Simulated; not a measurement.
# NSnCa3, a composed functional: a self-consistent calculation at fixed positions

Program: an electronic-structure code (development build), plane waves with its own PAW datasets. The cell matches entry 1527235 of the Crystallography Open Database, at 0.995 times its volume per atom.

## Input

Lengths are in Å, energies in eV and positions fractional. Keys for the starting density, mixing and convergence are left out.

```yaml
crystal:
  lattice:
    - [4.936874, 0.0, 0.0]
    - [0.0, 4.936874, 0.0]
    - [0.0, 0.0, 4.936874]
  atoms:
    - { symbol: "N", position: [0.0, 0.0, 0.0] }
    - { symbol: Sn, position: [0.5, 0.5, 0.5] }
    - { symbol: Ca, position: [0.0, 0.5, 0.5] }
    - { symbol: Ca, position: [0.5, 0.0, 0.5] }
    - { symbol: Ca, position: [0.5, 0.5, 0.0] }
kpoints:
  mp_grid: { grid: [4, 4, 4], shift: [0.0, 0.0, 0.0] }
magnetization:
  spin_polarized: false
scf:
  occupations: { method: fermi_dirac, width: 0.0228 }
  lower_state_search: "off"
hamiltonian:
  pseudopotentials: { kind: paw }
  xc:
    exchange: { pbe: { weight: 1.0, kappa: 0.774, mu: 0.2355 } }
    correlation: pbe
basis:
  ecutwfc: 420
```

## Result

- Free energy: -11875.0882 eV per cell, -2375.0176 eV per atom (its zero depends on the PAW datasets)
- Energy extrapolated to zero smearing: -11875.0849 eV per cell
- Valence electrons: 49
- k-points at the start of the run: 10
- Spin: not polarised

Electrons near each atom are the smooth valence density's integral over a sphere (radii in Å: N 1.02, Sn 1.40, Ca 1.40). The spheres may overlap, only waves up to 11 Å⁻¹ are summed, and the values aren't ionic charges.

| Atom | Electrons |
|---|---|
| N 1 | 4.26 |
| Sn 2 | 13.24 |
| Ca 3 | 8.83 |
| Ca 4 | 8.83 |
| Ca 5 | 8.83 |

Long-wave Fourier components of the smooth valence density, as its integral over the cell times exp(-iG·r), in electrons:

| h k l | d, Å | Re | Im |
|---|---|---|---|
| 0 0 1 | 4.937 | -14.6 | 0.00 |
| 0 1 0 | 4.937 | -14.6 | 0.00 |
| 1 0 0 | 4.937 | -14.6 | 0.00 |
| 0 1 1 | 3.491 | 7.01 | 0.00 |
| 0 1 -1 | 3.491 | 7.01 | 0.00 |
| 1 0 1 | 3.491 | 7.01 | 0.00 |
| 1 0 -1 | 3.491 | 7.01 | 0.00 |
| 1 1 0 | 3.491 | 7.01 | 0.00 |
| 1 -1 0 | 3.491 | 7.01 | 0.00 |
| 1 1 1 | 2.850 | 11.6 | 0.00 |
| 1 1 -1 | 2.850 | 11.6 | 0.00 |
| 1 -1 1 | 2.850 | 11.6 | 0.00 |
| 1 -1 -1 | 2.850 | 11.6 | 0.00 |
| 0 0 2 | 2.468 | 23.4 | 0.00 |

This state isn't known to be the ground state.
